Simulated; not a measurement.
# Cd4As3KBe, PBE: a self-consistent calculation at fixed positions

Program: an electronic-structure code (development build), plane waves with its own PAW datasets. The cell is a crystal's, with a point defect. It was generated, and needn't be a real material.

## Input

Lengths are in Å, energies in eV and positions fractional. Keys for the starting density, mixing and convergence are left out.

```yaml
crystal:
  lattice:
    - [2.345064, 3.943884, -0.079791]
    - [-2.287796, 3.91082, -0.124944]
    - [0.101787, -2.934669, 12.941921]
  atoms:
    - { symbol: Cd, position: [0.103526, 0.068208, 0.273085] }
    - { symbol: Cd, position: [0.933845, 0.878783, 0.726688] }
    - { symbol: Cd, position: [0.296916, 0.3269, 0.906384] }
    - { symbol: Cd, position: [0.687981, 0.716705, 0.089171] }
    - { symbol: As, position: [0.213946, 0.247783, 0.690219] }
    - { symbol: As, position: [0.764579, 0.773637, 0.307728] }
    - { symbol: As, position: [0.039119, 0.944355, 0.00842] }
    - { symbol: K, position: [0.473636, 0.522816, 0.504637] }
    - { symbol: Be, position: [0.642593, 0.49181, 0.750632] }
kpoints:
  mp_grid: { grid: [5, 5, 2], shift: [0.5, 0.0, 0.0] }
magnetization:
  spin_polarized: false
scf:
  occupations: { method: fermi_dirac }
  lower_state_search: "off"
hamiltonian:
  pseudopotentials: { kind: paw }
  xc: pbe
basis:
  ecutwfc: 420
```

## Result

- Free energy: -49215.9148 eV per cell, -5468.4350 eV per atom (its zero depends on the PAW datasets)
- Energy extrapolated to zero smearing: -49215.8747 eV per cell
- Valence electrons: 136
- k-points at the start of the run: 26
- Spin: not polarised

Electrons near each atom are the smooth valence density's integral over a sphere (radii in Å: Cd 1.40, As 1.40, K 1.40, Be 1.31). The spheres may overlap, only waves up to 11 Å⁻¹ are summed, and the values aren't ionic charges.

| Atom | Electrons |
|---|---|
| Cd 1 | 18.71 |
| Cd 2 | 18.91 |
| Cd 3 | 18.65 |
| Cd 4 | 18.65 |
| As 5 | 14.08 |
| As 6 | 14.00 |
| As 7 | 13.95 |
| K 8 | 7.82 |
| Be 9 | 1.57 |

Long-wave Fourier components of the smooth valence density, as its integral over the cell times exp(-iG·r), in electrons:

| h k l | d, Å | Re | Im |
|---|---|---|---|
| 0 0 1 | 12.859 | 22.5 | 1.69 |
| 0 0 2 | 6.430 | -20.5 | -1.72 |
| 0 0 3 | 4.286 | 36.2 | -2.12 |
| 1 0 0 | 3.990 | 24.8 | -6.47 |
| 1 0 -1 | 3.938 | -17.6 | -4.16 |
| 0 1 0 | 3.925 | 20.9 | 10.5 |
| 1 1 -1 | 3.923 | 24.2 | 3.04 |
| 0 1 -1 | 3.914 | -16.7 | 12.4 |
| 1 1 0 | 3.807 | -14.8 | 3.52 |
| 1 1 -2 | 3.700 | 24.1 | 1.31 |
| 1 0 1 | 3.695 | 23.7 | 1.00 |
| 0 1 1 | 3.612 | 23.5 | -3.89 |
| 0 1 -2 | 3.587 | -38.8 | 4.59 |
| 1 0 -2 | 3.575 | -40.3 | -0.03 |

This state isn't known to be the ground state.
